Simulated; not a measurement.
# S2Au2Ca2, r2SCAN: a self-consistent calculation at fixed positions

Program: an electronic-structure code (development build), plane waves with its own PAW datasets. The cell is a known structure type with other elements put in, then strained and with its atoms displaced. It was generated, and needn't be a real material.

## Input

Lengths are in Å, energies in eV and positions fractional. Keys for the starting density, mixing and convergence are left out.

```yaml
crystal:
  lattice:
    - [4.262922, 0.072038, 0.009022]
    - [-2.069074, 3.639421, -0.100712]
    - [0.016727, -0.205941, 7.861467]
  atoms:
    - { symbol: S, position: [0.376486, 0.695973, 0.760038] }
    - { symbol: S, position: [0.607562, 0.304521, 0.255862] }
    - { symbol: Au, position: [0.333205, 0.670536, 0.231467] }
    - { symbol: Au, position: [0.616541, 0.318309, 0.751595] }
    - { symbol: Ca, position: [0.01082, 0.954375, 0.969733] }
    - { symbol: Ca, position: [0.99311, 0.04416, 0.50095] }
kpoints:
  mp_grid: { grid: [5, 5, 3], shift: [0.0, 0.5, 0.5] }
magnetization:
  spin_polarized: false
scf:
  occupations: { method: fermi_dirac }
  lower_state_search: "off"
hamiltonian:
  pseudopotentials: { kind: paw }
  xc: r2scan
basis:
  ecutwfc: 500
```

## Result

- Free energy: -31786.1171 eV per cell, -5297.6862 eV per atom (its zero depends on the PAW datasets)
- Energy extrapolated to zero smearing: -31786.0434 eV per cell
- Valence electrons: 70
- k-points at the start of the run: 38
- Spin: not polarised

Electrons near each atom are the smooth valence density's integral over a sphere (radii in Å: S 1.32, Au 1.40, Ca 1.40). The spheres may overlap, only waves up to 11 Å⁻¹ are summed, and the values aren't ionic charges.

| Atom | Electrons |
|---|---|
| S 1 | 5.66 |
| S 2 | 5.50 |
| Au 3 | 18.08 |
| Au 4 | 18.23 |
| Ca 5 | 8.52 |
| Ca 6 | 8.42 |

Long-wave Fourier components of the smooth valence density, as its integral over the cell times exp(-iG·r), in electrons:

| h k l | d, Å | Re | Im |
|---|---|---|---|
| 0 0 1 | 7.853 | 2.23 | 1.85 |
| 0 0 2 | 3.927 | -22.3 | 0.21 |
| 1 0 0 | 3.741 | -9.27 | -3.18 |
| 0 1 0 | 3.670 | -2.10 | -0.35 |
| 1 -1 0 | 3.632 | -1.59 | -1.72 |
| 1 0 -1 | 3.406 | 14.6 | -0.38 |
| 0 1 -1 | 3.394 | -17.7 | 3.01 |
| 1 0 1 | 3.349 | -16.4 | -3.86 |
| 1 -1 1 | 3.336 | 16.7 | 1.06 |
| 0 1 1 | 3.260 | 15.5 | 6.68 |
| 1 -1 -1 | 3.259 | -18.5 | -6.10 |
| 0 1 -2 | 2.754 | 18.9 | -2.24 |
| 1 0 -2 | 2.739 | 28.4 | -0.68 |
| 1 -1 2 | 2.708 | 22.4 | 4.13 |

This state isn't known to be the ground state.
